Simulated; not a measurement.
# Bi4Sm2Au2, r2SCAN: a self-consistent calculation at fixed positions

Program: an electronic-structure code (development build), plane waves with its own PAW datasets. The cell is strained, with displaced atoms. It was generated, and needn't be a real material.

## Input

Lengths are in Å, energies in eV and positions fractional. Keys for the starting density, mixing and convergence are left out.

```yaml
crystal:
  lattice:
    - [4.551334, -0.03654, 0.144033]
    - [-0.03654, 4.421262, 0.023242]
    - [0.305259, 0.049258, 9.374208]
  atoms:
    - { symbol: Bi, position: [0.22153, 0.254337, 0.828087] }
    - { symbol: Bi, position: [0.775948, 0.79429, 0.163666] }
    - { symbol: Sm, position: [0.74241, 0.748688, 0.76529] }
    - { symbol: Sm, position: [0.242711, 0.264222, 0.231742] }
    - { symbol: Bi, position: [0.712342, 0.234841, 0.500107] }
    - { symbol: Bi, position: [0.271235, 0.740721, 0.507728] }
    - { symbol: Au, position: [0.75743, 0.266035, 0.003309] }
    - { symbol: Au, position: [0.23463, 0.720552, 0.006739] }
kpoints:
  mp_grid: { grid: [4, 4, 2], shift: [0.5, 0.5, 0.5] }
magnetization:
  spin_polarized: false
scf:
  occupations: { method: fermi_dirac }
  lower_state_search: standard
hamiltonian:
  pseudopotentials: { kind: paw }
  xc: r2scan
basis:
  ecutwfc: 500
```

## Result

- Free energy: -92480.2287 eV per cell, -11560.0286 eV per atom (its zero depends on the PAW datasets)
- Energy extrapolated to zero smearing: -92480.1122 eV per cell
- Valence electrons: 130
- k-points at the start of the run: 16
- Spin: not polarised

Electrons near each atom are the smooth valence density's integral over a sphere (radii in Å: Bi 1.40, Sm 1.40, Au 1.40). The spheres may overlap, only waves up to 11 Å⁻¹ are summed, and the values aren't ionic charges.

| Atom | Electrons |
|---|---|
| Bi 1 | 13.13 |
| Bi 2 | 13.23 |
| Sm 3 | 13.80 |
| Sm 4 | 13.81 |
| Bi 5 | 12.98 |
| Bi 6 | 12.98 |
| Au 7 | 18.22 |
| Au 8 | 18.22 |

Long-wave Fourier components of the smooth valence density, as the integral over the cell of the density times exp(-iG·r), in electrons:

| h k l | d, Å | Re | Im |
|---|---|---|---|
| 0 0 1 | 9.359 | 25.0 | -0.06 |
| 0 0 2 | 4.680 | 18.2 | -4.08 |
| 1 0 0 | 4.544 | 1.85 | -0.12 |
| 0 1 0 | 4.421 | -2.32 | -0.52 |
| 1 0 1 | 4.195 | 3.56 | -0.49 |
| 0 1 1 | 4.015 | -7.74 | -1.80 |
| 1 0 -1 | 3.988 | 11.5 | 1.47 |
| 0 1 -1 | 3.980 | 1.22 | 1.49 |
| 1 0 2 | 3.370 | 6.60 | 0.47 |
| 0 1 2 | 3.232 | 8.46 | -1.21 |
| 0 1 -2 | 3.196 | -14.9 | 2.37 |
| 1 -1 0 | 3.195 | -6.51 | 5.16 |
| 1 0 -2 | 3.160 | -11.7 | 0.78 |
| 1 1 0 | 3.142 | 6.30 | 5.88 |

This state isn't known to be the ground state. Spin polarisation was switched off, and a magnetic state may lie much lower.
